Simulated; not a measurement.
# GeBaP2O8Mn4Tb2, PBE: a self-consistent calculation at fixed positions

Program: an electronic-structure code (development build), plane waves with its own PAW datasets. The cell is a stack of two films. It was generated, and needn't be a real material.

## Input

Lengths are in Å, energies in eV and positions fractional. Keys for the starting density, mixing and convergence are left out.

```yaml
crystal:
  lattice:
    - [4.937171, -0.003664, -0.019592]
    - [2.287218, 4.385504, -0.036837]
    - [-0.047599, -0.076191, 11.951794]
  atoms:
    - { symbol: Ge, position: [0.030436, 0.91665, 0.061571] }
    - { symbol: Ba, position: [0.092077, 0.967714, 0.342116] }
    - { symbol: P, position: [0.484734, 0.36105, 0.506225] }
    - { symbol: P, position: [0.676945, 0.566189, 0.167957] }
    - { symbol: O, position: [0.268316, 0.164782, 0.036462] }
    - { symbol: O, position: [0.803025, 0.707061, 0.087578] }
    - { symbol: O, position: [0.409211, 0.284748, 0.403694] }
    - { symbol: O, position: [0.752505, 0.626827, 0.276698] }
    - { symbol: O, position: [0.837004, 0.215537, 0.521045] }
    - { symbol: O, position: [0.814894, 0.215788, 0.15628] }
    - { symbol: O, position: [0.314697, 0.724349, 0.15397] }
    - { symbol: O, position: [0.320087, 0.736365, 0.522428] }
    - { symbol: Mn, position: [0.140617, 0.922675, 0.881191] }
    - { symbol: Mn, position: [0.658895, 0.936251, 0.882351] }
    - { symbol: Mn, position: [0.969615, 0.754107, 0.685577] }
    - { symbol: Mn, position: [0.127847, 0.424575, 0.873767] }
    - { symbol: Tb, position: [0.30175, 0.098216, 0.63648] }
    - { symbol: Tb, position: [0.64351, 0.426614, 0.743393] }
kpoints:
  mp_grid: { grid: [4, 4, 2], shift: [0.5, 0.0, 0.0] }
magnetization:
  spin_polarized: false
scf:
  occupations: { method: fermi_dirac }
  lower_state_search: "off"
hamiltonian:
  pseudopotentials: { kind: paw }
  xc: pbe
basis:
  ecutwfc: 420
```

## Result

- Free energy: -51766.3232 eV per cell, -2875.9068 eV per atom (its zero depends on the PAW datasets)
- Energy extrapolated to zero smearing: -51765.4669 eV per cell
- Valence electrons: 180
- k-points at the start of the run: 16
- Spin: not polarised

Electrons near each atom are the smooth valence density's integral over a sphere (radii in Å: Ge 1.40, Ba 1.40, P 1.39, O 0.95, Mn 1.40, Tb 1.40). The spheres may overlap, only waves up to 11 Å⁻¹ are summed, and the values aren't ionic charges.

| Atom | Electrons |
|---|---|
| Ge 1 | 14.66 |
| Ba 2 | 7.45 |
| P 3 | 9.08 |
| P 4 | 10.44 |
| O 5 | 5.48 |
| O 6 | 6.01 |
| O 7 | 6.06 |
| O 8 | 6.02 |
| O 9 | 5.88 |
| O 10 | 6.02 |
| O 11 | 6.03 |
| O 12 | 5.83 |
| Mn 13 | 14.83 |
| Mn 14 | 14.47 |
| Mn 15 | 14.37 |
| Mn 16 | 14.51 |
| Tb 17 | 17.22 |
| Tb 18 | 17.08 |

Long-wave Fourier components of the smooth valence density, as its integral over the cell times exp(-iG·r), in electrons:

| h k l | d, Å | Re | Im |
|---|---|---|---|
| 0 0 1 | 11.951 | 18.4 | 37.3 |
| 0 0 2 | 5.975 | -7.45 | -5.94 |
| 0 1 0 | 4.387 | 18.9 | 7.37 |
| 1 0 0 | 4.379 | 17.3 | -9.33 |
| 1 1 0 | 4.224 | 10.6 | -1.28 |
| 0 1 -1 | 4.135 | 5.72 | 13.7 |
| 1 0 -1 | 4.114 | 12.6 | 3.61 |
| 1 0 1 | 4.110 | 25.6 | 4.18 |
| 0 1 1 | 4.101 | 14.9 | 17.0 |
| 1 1 -1 | 4.000 | 3.27 | 14.7 |
| 0 0 3 | 3.984 | -6.32 | -0.90 |
| 1 1 1 | 3.966 | -12.6 | -8.16 |
| 0 1 -2 | 3.558 | 16.3 | -3.21 |
| 1 0 -2 | 3.534 | 1.37 | -17.6 |

This state isn't known to be the ground state.
